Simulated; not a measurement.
# WBa, HSE06: a self-consistent calculation at fixed positions

Program: an electronic-structure code (development build), plane waves with its own PAW datasets. The cell is a crystal's, with a point defect. It was generated, and needn't be a real material.

## Input

Lengths are in Å, energies in eV and positions fractional. Keys for the starting density, mixing and convergence are left out.

```yaml
crystal:
  lattice:
    - [3.99535, -0.038145, 0.079541]
    - [-0.038145, 3.75768, -0.02214]
    - [0.079541, -0.02214, 3.77526]
  atoms:
    - { symbol: W, position: [0.92697, 0.994556, 0.956074], spin: 1.0 }
    - { symbol: Ba, position: [0.478087, 0.421753, 0.490101] }
kpoints:
  mp_grid: { grid: [5, 5, 5], shift: [0, 0, 0] }
magnetization:
  spin_polarized: true
scf:
  occupations: { method: gaussian, width: 0.195 }
hamiltonian:
  pseudopotentials: { kind: paw }
  xc: hse06
basis:
  ecutwfc: 420
```

## Result

- Free energy: -16335.4234 eV per cell, -8167.7117 eV per atom (its zero depends on the PAW datasets)
- Energy extrapolated to zero smearing: -16335.4098 eV per cell
- Valence electrons: 24
- k-points at the start of the run: 63
- Spin: collinear
- Total spin moment of the cell: about 3.7 μB

Electrons near each atom are the smooth valence density's integral over a sphere (radii in Å: W 1.40, Ba 1.40). The spheres may overlap, only waves up to 11 Å⁻¹ are summed, and the values aren't ionic charges. The spin moments are the program's own, from other spheres that don't overlap.

| Atom | Electrons | Spin moment, μB |
|---|---|---|
| W 1 | 12.15 | 2.63 |
| Ba 2 | 7.53 | 0.17 |

Long-wave Fourier components of the smooth valence density, as its integral over the cell times exp(-iG·r), in electrons:

| h k l | d, Å | Re | Im |
|---|---|---|---|
| 1 0 0 | 3.992 | 3.37 | 3.52 |
| 0 0 1 | 3.773 | 3.92 | 2.19 |
| 0 1 0 | 3.757 | 4.82 | -1.99 |
| 1 0 1 | 2.800 | 7.82 | 5.09 |
| 1 -1 0 | 2.763 | 8.65 | 1.75 |
| 1 1 0 | 2.710 | 7.87 | 4.65 |
| 1 0 -1 | 2.688 | 8.91 | 1.37 |
| 0 1 -1 | 2.677 | 8.55 | -0.43 |
| 0 1 1 | 2.647 | 8.15 | 3.26 |
| 1 -1 1 | 2.269 | 2.09 | 3.62 |
| 1 1 1 | 2.222 | 2.19 | 2.28 |
| 1 -1 -1 | 2.191 | 3.19 | 1.27 |
| 1 1 -1 | 2.181 | 3.23 | 0.20 |
| 2 0 0 | 1.996 | 3.30 | 3.40 |

This state isn't known to be the ground state.
